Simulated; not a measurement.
# YSbSnNSc3, r2SCAN: a self-consistent calculation at fixed positions

Program: an electronic-structure code (development build), plane waves with its own PAW datasets. The cell is a stack of two films. It was generated, and needn't be a real material.

## Input

Lengths are in Å, energies in eV and positions fractional. Keys for the starting density, mixing and convergence are left out.

```yaml
crystal:
  lattice:
    - [4.367792, 0.023398, 0.03087]
    - [-0.023398, -4.370511, 0.012971]
    - [0.058578, -0.024614, 8.275988]
  atoms:
    - { symbol: "Y", position: [0.045416, 0.729419, 0.179913] }
    - { symbol: Sb, position: [0.596648, 0.227713, 0.145026] }
    - { symbol: Sn, position: [0.83624, 0.986896, 0.544479] }
    - { symbol: "N", position: [0.331734, 0.437498, 0.809533] }
    - { symbol: Sc, position: [0.850022, 0.446337, 0.814108] }
    - { symbol: Sc, position: [0.264869, 0.42625, 0.593651] }
    - { symbol: Sc, position: [0.388364, 0.992152, 0.844054] }
kpoints:
  mp_grid: { grid: [4, 4, 2], shift: [0.5, 0.5, 0.5] }
magnetization:
  spin_polarized: false
scf:
  occupations: { method: fermi_dirac }
  lower_state_search: "off"
hamiltonian:
  pseudopotentials: { kind: paw }
  xc: r2scan
basis:
  ecutwfc: 500
```

## Result

- Free energy: -23208.8183 eV per cell, -3315.5455 eV per atom (its zero depends on the PAW datasets)
- Energy extrapolated to zero smearing: -23208.7593 eV per cell
- Valence electrons: 78
- k-points at the start of the run: 16
- Spin: not polarised

Electrons near each atom are the smooth valence density's integral over a sphere (radii in Å: Y 1.40, Sb 1.40, Sn 1.40, N 1.02, Sc 1.40). The spheres may overlap, only waves up to 11 Å⁻¹ are summed, and the values aren't ionic charges.

| Atom | Electrons |
|---|---|
| Y 1 | 8.82 |
| Sb 2 | 13.32 |
| Sn 3 | 12.41 |
| N 4 | 5.16 |
| Sc 5 | 9.83 |
| Sc 6 | 10.20 |
| Sc 7 | 9.84 |

Long-wave Fourier components of the smooth valence density, as its integral over the cell times exp(-iG·r), in electrons:

| h k l | d, Å | Re | Im |
|---|---|---|---|
| 0 0 1 | 8.275 | 3.17 | 11.4 |
| 0 1 0 | 4.370 | 0.58 | -10.8 |
| 1 0 0 | 4.367 | -1.08 | 3.21 |
| 0 0 2 | 4.138 | -7.08 | -13.3 |
| 1 0 1 | 3.885 | -2.41 | -0.85 |
| 0 1 1 | 3.874 | -0.54 | -8.27 |
| 0 1 -1 | 3.855 | -5.94 | 2.28 |
| 1 0 -1 | 3.840 | -16.0 | -0.23 |
| 1 -1 0 | 3.106 | -7.53 | -4.81 |
| 1 1 0 | 3.073 | 0.17 | 19.9 |
| 1 0 2 | 3.025 | 6.45 | 2.18 |
| 0 1 2 | 3.014 | 4.32 | 0.44 |
| 0 1 -2 | 2.996 | 13.8 | 1.17 |
| 1 0 -2 | 2.983 | -1.24 | 4.83 |

This state isn't known to be the ground state.
